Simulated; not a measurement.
# B4Ni16La4, r2SCAN: a self-consistent calculation at fixed positions

Program: an electronic-structure code (development build), plane waves with its own PAW datasets. The cell is a crystal's, with a point defect. It was generated, and needn't be a real material.

## Input

Lengths are in Å, energies in eV and positions fractional. Keys for the starting density, mixing and convergence are left out.

```yaml
crystal:
  lattice:
    - [5.228474, -0.162746, -0.099031]
    - [-0.281874, 9.485731, 0.09559]
    - [-0.133178, 0.074219, 7.097712]
  atoms:
    - { symbol: B, position: [0.997334, 0.330137, 0.49715] }
    - { symbol: B, position: [0.499955, 0.829062, 0.500145] }
    - { symbol: Ni, position: [0.494754, 0.163716, 0.496258] }
    - { symbol: B, position: [0.999822, 0.664283, 0.499022] }
    - { symbol: Ni, position: [0.998964, 0.497654, 0.242176] }
    - { symbol: Ni, position: [0.493401, 0.000257, 0.259217] }
    - { symbol: Ni, position: [0.741337, 0.747807, 0.253399] }
    - { symbol: Ni, position: [0.241453, 0.249013, 0.249107] }
    - { symbol: Ni, position: [0.74777, 0.249277, 0.251103] }
    - { symbol: Ni, position: [0.250253, 0.74738, 0.250588] }
    - { symbol: Ni, position: [0.744357, 0.25207, 0.745673] }
    - { symbol: Ni, position: [0.248043, 0.751453, 0.747239] }
    - { symbol: Ni, position: [0.757753, 0.753331, 0.743462] }
    - { symbol: Ni, position: [0.238196, 0.246139, 0.751213] }
    - { symbol: Ni, position: [0.99723, 0.500995, 0.738547] }
    - { symbol: Ni, position: [0.493358, 0.002675, 0.742954] }
    - { symbol: Ni, position: [0.009647, 0.337729, 0.99919] }
    - { symbol: Ni, position: [0.487001, 0.836839, 0.992487] }
    - { symbol: Ni, position: [0.501127, 0.162743, 0.986548] }
    - { symbol: B, position: [0.995944, 0.66752, 0.993826] }
    - { symbol: La, position: [0.99826, 0.999246, 0.498043] }
    - { symbol: La, position: [0.504569, 0.496956, 0.486399] }
    - { symbol: La, position: [0.000577, 0.001965, 0.001684] }
    - { symbol: La, position: [0.485529, 0.507427, 0.000869] }
kpoints:
  mp_grid: { grid: [4, 2, 3], shift: [0.5, 0.0, 0.0] }
magnetization:
  spin_polarized: false
scf:
  occupations: { method: fermi_dirac }
  lower_state_search: "off"
hamiltonian:
  pseudopotentials: { kind: paw }
  xc: r2scan
basis:
  ecutwfc: 500
```

## Result

- Free energy: -119211.2198 eV per cell, -4967.1342 eV per atom (its zero depends on the PAW datasets)
- Energy extrapolated to zero smearing: -119210.9181 eV per cell
- Valence electrons: 344
- k-points at the start of the run: 12
- Spin: not polarised

Electrons near each atom are the smooth valence density's integral over a sphere (radii in Å: B 1.15, Ni 1.38, La 1.40). The spheres may overlap, only waves up to 11 Å⁻¹ are summed, and the values aren't ionic charges.

| Atom | Electrons |
|---|---|
| B 1 | 2.48 |
| B 2 | 2.48 |
| Ni 3 | 17.96 |
| B 4 | 2.48 |
| Ni 5 | 17.66 |
| Ni 6 | 17.72 |
| Ni 7 | 17.63 |
| Ni 8 | 17.78 |
| Ni 9 | 17.80 |
| Ni 10 | 17.73 |
| Ni 11 | 17.82 |
| Ni 12 | 17.78 |
| Ni 13 | 17.65 |
| Ni 14 | 17.76 |
| Ni 15 | 17.64 |
| Ni 16 | 17.78 |
| Ni 17 | 17.93 |
| Ni 18 | 17.89 |
| Ni 19 | 17.91 |
| B 20 | 2.44 |
| La 21 | 8.26 |
| La 22 | 8.24 |
| La 23 | 8.26 |
| La 24 | 8.25 |

Long-wave Fourier components of the smooth valence density, as its integral over the cell times exp(-iG·r), in electrons:

| h k l | d, Å | Re | Im |
|---|---|---|---|
| 0 1 0 | 9.471 | 15.6 | -25.3 |
| 0 0 1 | 7.093 | 25.0 | 0.92 |
| 0 1 1 | 5.729 | -1.27 | 1.96 |
| 0 1 -1 | 5.627 | -1.37 | -2.95 |
| 1 0 0 | 5.219 | -26.5 | -4.03 |
| 0 2 0 | 4.736 | -69.8 | -1.57 |
| 1 -1 0 | 4.692 | -73.4 | -0.84 |
| 1 1 0 | 4.459 | -73.2 | -3.22 |
| 1 0 -1 | 4.279 | 1.44 | -4.43 |
| 1 0 1 | 4.132 | 1.19 | -3.08 |
| 1 -1 -1 | 3.992 | -15.9 | 25.7 |
| 0 2 1 | 3.973 | -12.5 | 21.5 |
| 0 2 -1 | 3.905 | -11.5 | 24.3 |
| 1 -1 1 | 3.839 | -9.61 | 22.3 |

This state isn't known to be the ground state.
